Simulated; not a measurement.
# Ti8Cd2Tb2, PBE: a self-consistent calculation at fixed positions

Program: an electronic-structure code (development build), plane waves with its own PAW datasets. The cell is a known structure type with other elements put in, at an estimated volume. It was generated, and needn't be a real material.

## Input

Lengths are in Å, energies in eV and positions fractional. Keys for the starting density, mixing and convergence are left out.

```yaml
crystal:
  lattice:
    - [3.70342026, 3.70342026, 7.40684051]
    - [7.40684051, 3.70342026, 3.70342026]
    - [3.70342026, 7.40684051, 3.70342026]
  atoms:
    - { symbol: Ti, position: [0.187115, 0.187115, 0.187115] }
    - { symbol: Ti, position: [0.687115, 0.687115, 0.687115] }
    - { symbol: Ti, position: [0.438655, 0.935575, 0.438655] }
    - { symbol: Ti, position: [0.938655, 0.435575, 0.938655] }
    - { symbol: Ti, position: [0.435575, 0.938655, 0.938655] }
    - { symbol: Ti, position: [0.935575, 0.438655, 0.438655] }
    - { symbol: Ti, position: [0.438655, 0.438655, 0.935575] }
    - { symbol: Ti, position: [0.938655, 0.938655, 0.435575] }
    - { symbol: Cd, position: [0.0, 0.0, 0.0] }
    - { symbol: Cd, position: [0.5, 0.5, 0.5] }
    - { symbol: Tb, position: [0.375, 0.375, 0.375] }
    - { symbol: Tb, position: [0.875, 0.875, 0.875] }
kpoints:
  mp_grid: { grid: [4, 4, 4], shift: [0.5, 0.5, 0.5] }
magnetization:
  spin_polarized: true
scf:
  occupations: { method: fermi_dirac }
hamiltonian:
  pseudopotentials: { kind: paw }
  xc: pbe
basis:
  ecutwfc: 420
```

## Result

- Free energy: -56389.3961 eV per cell, -4699.1163 eV per atom (its zero depends on the PAW datasets)
- Energy extrapolated to zero smearing: -56388.9543 eV per cell
- Valence electrons: 174
- k-points at the start of the run: 10
- Spin: collinear
- Total spin moment of the cell: about 13.1 μB

Electrons near each atom are the smooth valence density's integral over a sphere (radii in Å: Ti 1.40, Cd 1.40, Tb 1.40). The spheres may overlap, only waves up to 11 Å⁻¹ are summed, and the values aren't ionic charges. The spin moments are the program's own, from other spheres that don't overlap.

| Atom | Electrons | Spin moment, μB |
|---|---|---|
| Ti 1 | 11.30 | 0.04 |
| Ti 2 | 11.30 | 0.04 |
| Ti 3 | 11.30 | 0.03 |
| Ti 4 | 11.30 | 0.03 |
| Ti 5 | 11.30 | 0.03 |
| Ti 6 | 11.30 | 0.03 |
| Ti 7 | 11.30 | 0.03 |
| Ti 8 | 11.30 | 0.03 |
| Cd 9 | 18.99 | 0.00 |
| Cd 10 | 18.99 | 0.00 |
| Tb 11 | 17.02 | 6.16 |
| Tb 12 | 17.02 | 6.16 |

Long-wave Fourier components of the smooth valence density, as its integral over the cell times exp(-iG·r), in electrons:

| h k l | d, Å | Re | Im |
|---|---|---|---|
| 2 2 2 | 4.276 | 6.73 | -2.44 |
| 0 1 1 | 4.276 | 6.72 | 2.44 |
| 1 0 1 | 4.276 | 6.72 | 2.44 |
| 1 1 0 | 4.276 | 6.72 | 2.44 |
| 1 1 2 | 3.703 | 3.22 | 0.00 |
| 2 1 1 | 3.703 | 3.22 | 0.00 |
| 1 2 1 | 3.703 | 3.22 | 0.00 |
| 2 3 3 | 2.619 | 45.0 | 0.00 |
| 3 3 2 | 2.619 | 45.0 | 0.00 |
| 3 2 3 | 2.619 | 45.0 | 0.00 |
| 0 1 -1 | 2.619 | 45.0 | 0.00 |
| 1 0 -1 | 2.619 | 45.0 | 0.00 |
| 1 -1 0 | 2.619 | 45.0 | 0.00 |
| 3 3 4 | 2.233 | 36.4 | 32.8 |

This state isn't known to be the ground state. An open f shell has many self-consistent states, and a run often ends in a higher one.
